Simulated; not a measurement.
# Pd2Tl4, a composed functional: a self-consistent calculation at fixed positions

Program: an electronic-structure code (development build), plane waves with its own PAW datasets. The cell matches entry 1524515 of the Crystallography Open Database, at 1.026 times its volume per atom.

## Input

Lengths are in Å, energies in eV and positions fractional. Keys for the starting density, mixing and convergence are left out.

```yaml
crystal:
  lattice:
    - [-3.38471261, 3.38471261, 2.8985888]
    - [3.38471261, -3.38471261, 2.8985888]
    - [3.38471261, 3.38471261, -2.8985888]
  atoms:
    - { symbol: Pd, position: [0.25, 0.25, 0.0], spin: 1.0 }
    - { symbol: Pd, position: [0.75, 0.75, 0.0], spin: 1.0 }
    - { symbol: Tl, position: [0.6656, 0.1656, 0.8312] }
    - { symbol: Tl, position: [0.1656, 0.3344, 0.5] }
    - { symbol: Tl, position: [0.3344, 0.8344, 0.1688] }
    - { symbol: Tl, position: [0.8344, 0.6656, 0.5] }
kpoints:
  mp_grid: { grid: [2, 2, 2], shift: [0, 0, 0] }
magnetization:
  spin_polarized: true
scf:
  occupations: { method: fermi_dirac }
hamiltonian:
  pseudopotentials: { kind: paw }
  xc:
    exchange: pbe
    correlation: pbe
    exx: { coeff: 0.49, omega: 0.155 }
basis:
  ecutwfc: 420
```

## Result

The hybrid ran on the mesh above. Its free energy and density were then corrected to a 4×4×4 mesh, by adding the change that a PBE run showed between the two meshes.

- Free energy: -59762.1380 eV per cell, -9960.3563 eV per atom (its zero depends on the PAW datasets)
- Valence electrons: 88
- k-points at the start of the run: 4
- Spin: collinear
- Total spin moment of the cell: about -0.2 μB

Electrons near each atom are the smooth valence density's integral over a sphere (radii in Å: Pd 1.40, Tl 1.40). The spheres may overlap, only waves up to 11 Å⁻¹ are summed, and the values aren't ionic charges. The spin moments are the program's own, from other spheres that don't overlap.

| Atom | Electrons | Spin moment, μB |
|---|---|---|
| Pd 1 | 17.37 | 0.01 |
| Pd 2 | 17.37 | 0.01 |
| Tl 3 | 11.28 | -0.02 |
| Tl 4 | 11.28 | -0.02 |
| Tl 5 | 11.28 | -0.02 |
| Tl 6 | 11.28 | -0.02 |

Long-wave Fourier components of the smooth valence density, as its integral over the cell times exp(-iG·r), in electrons:

| h k l | d, Å | Re | Im |
|---|---|---|---|
| 1 -1 0 | 4.787 | 20.1 | 0.00 |
| 0 0 1 | 4.787 | 20.1 | 0.00 |
| 1 -1 -1 | 3.385 | 10.5 | 0.00 |
| 1 -1 1 | 3.385 | 10.5 | 0.00 |
| 1 1 -1 | 2.899 | 3.76 | 0.00 |
| 1 -2 0 | 2.683 | -18.3 | 0.00 |
| 2 -1 -1 | 2.683 | -18.3 | 0.00 |
| 0 1 1 | 2.683 | 18.3 | 0.00 |
| 0 1 -2 | 2.683 | -18.3 | 0.00 |
| 1 0 1 | 2.683 | -18.3 | 0.00 |
| 1 0 -2 | 2.683 | 18.3 | 0.00 |
| 1 -2 1 | 2.683 | 18.3 | 0.00 |
| 2 -1 0 | 2.683 | 18.3 | 0.00 |
| 0 2 -1 | 2.479 | -25.3 | 0.00 |

This state isn't known to be the ground state.
